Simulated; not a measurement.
# S2PtRb2, r2SCAN: a self-consistent calculation at fixed positions

Program: an electronic-structure code (development build), plane waves with its own PAW datasets. The cell matches entry 1534324 of the Crystallography Open Database, at 1.019 times its volume per atom.

## Input

Lengths are in Å, energies in eV and positions fractional. Keys for the starting density, mixing and convergence are left out.

```yaml
crystal:
  lattice:
    - [0.0, 0.0, 3.663424]
    - [4.966758, -3.688585, 1.831712]
    - [4.966758, 3.688585, -1.831712]
  atoms:
    - { symbol: S, position: [0.705, 0.795, 0.205] }
    - { symbol: S, position: [0.295, 0.205, 0.795] }
    - { symbol: Pt, position: [0.0, 0.0, 0.0] }
    - { symbol: Rb, position: [0.5, 0.685, 0.685] }
    - { symbol: Rb, position: [0.5, 0.315, 0.315] }
kpoints:
  mp_grid: { grid: [6, 3, 3], shift: [0.5, 0.0, 0.0] }
magnetization:
  spin_polarized: false
scf:
  occupations: { method: gaussian, width: 0.029 }
  lower_state_search: "off"
hamiltonian:
  pseudopotentials: { kind: paw }
  xc: r2scan
basis:
  ecutwfc: 500
```

## Result

- Free energy: -20909.8938 eV per cell, -4181.9788 eV per atom (its zero depends on the PAW datasets)
- Energy extrapolated to zero smearing: -20909.8938 eV per cell
- Valence electrons: 48
- k-points at the start of the run: 18
- Spin: not polarised

Electrons near each atom are the smooth valence density's integral over a sphere (radii in Å: S 1.32, Pt 1.40, Rb 1.40). The spheres may overlap, only waves up to 11 Å⁻¹ are summed, and the values aren't ionic charges.

| Atom | Electrons |
|---|---|
| S 1 | 5.45 |
| S 2 | 5.45 |
| Pt 3 | 17.15 |
| Rb 4 | 7.47 |
| Rb 5 | 7.47 |

Long-wave Fourier components of the smooth valence density, as its integral over the cell times exp(-iG·r), in electrons:

| h k l | d, Å | Re | Im |
|---|---|---|---|
| 0 0 1 | 5.923 | 12.8 | 0.00 |
| 0 1 0 | 5.923 | 12.8 | 0.00 |
| 0 1 1 | 4.967 | 15.0 | 0.00 |
| 0 1 -1 | 3.689 | 17.1 | 0.00 |
| 1 0 -1 | 3.437 | 9.43 | 0.00 |
| 1 1 0 | 3.437 | 9.43 | 0.00 |
| 1 0 0 | 3.281 | 0.90 | 0.00 |
| 1 1 -1 | 3.281 | 0.90 | 0.00 |
| 0 1 2 | 3.021 | 20.1 | 0.00 |
| 0 2 1 | 3.021 | 20.1 | 0.00 |
| 0 0 2 | 2.961 | 0.73 | 0.00 |
| 0 2 0 | 2.961 | 0.73 | 0.00 |
| 1 0 -2 | 2.738 | 13.8 | 0.00 |
| 1 1 1 | 2.738 | 13.8 | 0.00 |

This state isn't known to be the ground state.
